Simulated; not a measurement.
# S4Cu2Al2, a composed functional: a self-consistent calculation at fixed positions

Program: an electronic-structure code (development build), plane waves with its own PAW datasets. The cell is a known structure type with other elements put in, at an estimated volume. It was generated, and needn't be a real material.

## Input

Lengths are in Å, energies in eV and positions fractional. Keys for the starting density, mixing and convergence are left out.

```yaml
crystal:
  lattice:
    - [0.0, 5.376127, 0.0]
    - [5.376127, 0.0, 0.0]
    - [2.688064, 2.688064, -5.309555]
  atoms:
    - { symbol: S, position: [0.375, 0.375, 0.75] }
    - { symbol: S, position: [0.625, 0.125, 0.25] }
    - { symbol: S, position: [0.875, 0.875, 0.75] }
    - { symbol: S, position: [0.125, 0.625, 0.25] }
    - { symbol: Cu, position: [0.0, 0.0, 0.0] }
    - { symbol: Cu, position: [0.75, 0.25, 0.5] }
    - { symbol: Al, position: [0.5, 0.5, 0.0] }
    - { symbol: Al, position: [0.25, 0.75, 0.5] }
kpoints:
  mp_grid: { grid: [2, 2, 2], shift: [0, 0, 0] }
magnetization:
  spin_polarized: false
scf:
  occupations: { method: fermi_dirac }
hamiltonian:
  pseudopotentials: { kind: paw }
  xc:
    exchange: pbe
    correlation: pbe
    exx: { coeff: 0.173, omega: 0.232 }
basis:
  ecutwfc: 420
```

## Result

The hybrid ran on the mesh above. Its free energy and density were then corrected to a 4×4×4 mesh, by adding the change that a PBE run showed between the two meshes.

- Free energy: -17941.2415 eV per cell, -2242.6552 eV per atom (its zero depends on the PAW datasets)
- Valence electrons: 68
- k-points at the start of the run: 4
- Spin: not polarised

Electrons near each atom are the smooth valence density's integral over a sphere (radii in Å: S 1.32, Cu 1.40, Al 1.40). The spheres may overlap, only waves up to 11 Å⁻¹ are summed, and the values aren't ionic charges.

| Atom | Electrons |
|---|---|
| S 1 | 5.51 |
| S 2 | 5.51 |
| S 3 | 5.51 |
| S 4 | 5.51 |
| Cu 5 | 18.78 |
| Cu 6 | 18.78 |
| Al 7 | 2.28 |
| Al 8 | 2.28 |

Long-wave Fourier components of the smooth valence density, as its integral over the cell times exp(-iG·r), in electrons:

| h k l | d, Å | Re | Im |
|---|---|---|---|
| 0 1 0 | 4.796 | 15.5 | -15.5 |
| 0 1 1 | 4.796 | 15.5 | 15.5 |
| 1 0 0 | 4.796 | 15.5 | 15.5 |
| 1 0 1 | 4.796 | 15.5 | -15.5 |
| 1 1 0 | 3.091 | 30.6 | 11.2 |
| 1 1 2 | 3.091 | 30.6 | -11.2 |
| 1 -1 1 | 3.091 | 30.6 | 11.2 |
| 1 -1 -1 | 3.091 | 30.6 | -11.2 |
| 0 1 2 | 2.956 | 14.2 | -14.2 |
| 1 0 2 | 2.956 | 14.2 | 14.2 |
| 0 1 -1 | 2.956 | 14.2 | 14.2 |
| 1 0 -1 | 2.956 | 14.2 | -14.2 |
| 0 2 1 | 2.688 | 19.7 | 0.00 |
| 2 0 1 | 2.688 | 19.7 | 0.00 |

This state isn't known to be the ground state.
